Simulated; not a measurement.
# Gd2PtSi4Al6, LDA: a self-consistent calculation at fixed positions

Program: an electronic-structure code (development build), plane waves with its own PAW datasets. The cell is strained, with displaced atoms. It was generated, and needn't be a real material.

## Input

Lengths are in Å, energies in eV and positions fractional. Keys for the starting density, mixing and convergence are left out.

```yaml
crystal:
  lattice:
    - [4.173454, -0.025085, -0.008453]
    - [-2.108451, 3.624707, -0.011991]
    - [-2.128527, 1.140037, 17.016912]
  atoms:
    - { symbol: Gd, position: [0.470012, 0.63968, 0.299929] }
    - { symbol: Gd, position: [0.626364, 0.532127, 0.707621] }
    - { symbol: Pt, position: [0.98411, 0.975083, 0.006893] }
    - { symbol: Si, position: [0.158077, 0.866424, 0.398346] }
    - { symbol: Si, position: [0.879738, 0.138231, 0.582665] }
    - { symbol: Si, position: [0.757322, 0.225761, 0.200405] }
    - { symbol: Si, position: [0.262384, 0.751193, 0.793046] }
    - { symbol: Al, position: [0.823619, 0.194417, 0.434171] }
    - { symbol: Al, position: [0.124841, 0.737844, 0.561373] }
    - { symbol: Al, position: [0.623335, 0.265363, 0.046314] }
    - { symbol: Al, position: [0.368195, 0.741546, 0.952208] }
    - { symbol: Al, position: [0.031227, 0.961964, 0.143499] }
    - { symbol: Al, position: [0.918725, 0.991502, 0.853302] }
kpoints:
  mp_grid: { grid: [5, 5, 1], shift: [0.0, 0.0, 0.0] }
magnetization:
  spin_polarized: false
scf:
  occupations: { method: fermi_dirac }
  lower_state_search: "off"
hamiltonian:
  pseudopotentials: { kind: paw }
  xc: lda
basis:
  ecutwfc: 420
```

## Result

- Free energy: -36001.9423 eV per cell, -2769.3802 eV per atom (its zero depends on the PAW datasets)
- Energy extrapolated to zero smearing: -36001.0614 eV per cell
- Valence electrons: 88
- k-points at the start of the run: 13
- Spin: not polarised

Electrons near each atom are the smooth valence density's integral over a sphere (radii in Å: Gd 1.40, Pt 1.40, Si 1.40, Al 1.40). The spheres may overlap, only waves up to 11 Å⁻¹ are summed, and the values aren't ionic charges.

| Atom | Electrons |
|---|---|
| Gd 1 | 15.98 |
| Gd 2 | 15.97 |
| Pt 3 | 17.49 |
| Si 4 | 3.50 |
| Si 5 | 3.55 |
| Si 6 | 3.49 |
| Si 7 | 3.50 |
| Al 8 | 2.23 |
| Al 9 | 2.26 |
| Al 10 | 2.48 |
| Al 11 | 2.39 |
| Al 12 | 2.38 |
| Al 13 | 2.16 |

Long-wave Fourier components of the smooth valence density, as its integral over the cell times exp(-iG·r), in electrons:

| h k l | d, Å | Re | Im |
|---|---|---|---|
| 0 0 1 | 17.017 | 7.08 | -0.89 |
| 0 0 2 | 8.509 | -7.66 | 0.04 |
| 0 0 3 | 5.673 | 32.5 | -3.91 |
| 0 0 4 | 4.254 | 21.8 | -4.13 |
| 1 -1 -1 | 3.623 | -5.74 | -6.16 |
| 0 1 0 | 3.605 | -2.57 | 14.1 |
| 1 -1 0 | 3.597 | 23.5 | 3.74 |
| 1 0 0 | 3.584 | -4.18 | 7.81 |
| 0 1 1 | 3.572 | 20.5 | -6.51 |
| 1 0 -1 | 3.564 | 23.4 | -2.58 |
| 1 -1 -2 | 3.493 | 8.22 | -0.49 |
| 0 1 -1 | 3.484 | 13.0 | 3.73 |
| 1 0 1 | 3.453 | 7.08 | 2.28 |
| 1 -1 1 | 3.423 | 22.4 | 1.34 |

This state isn't known to be the ground state.
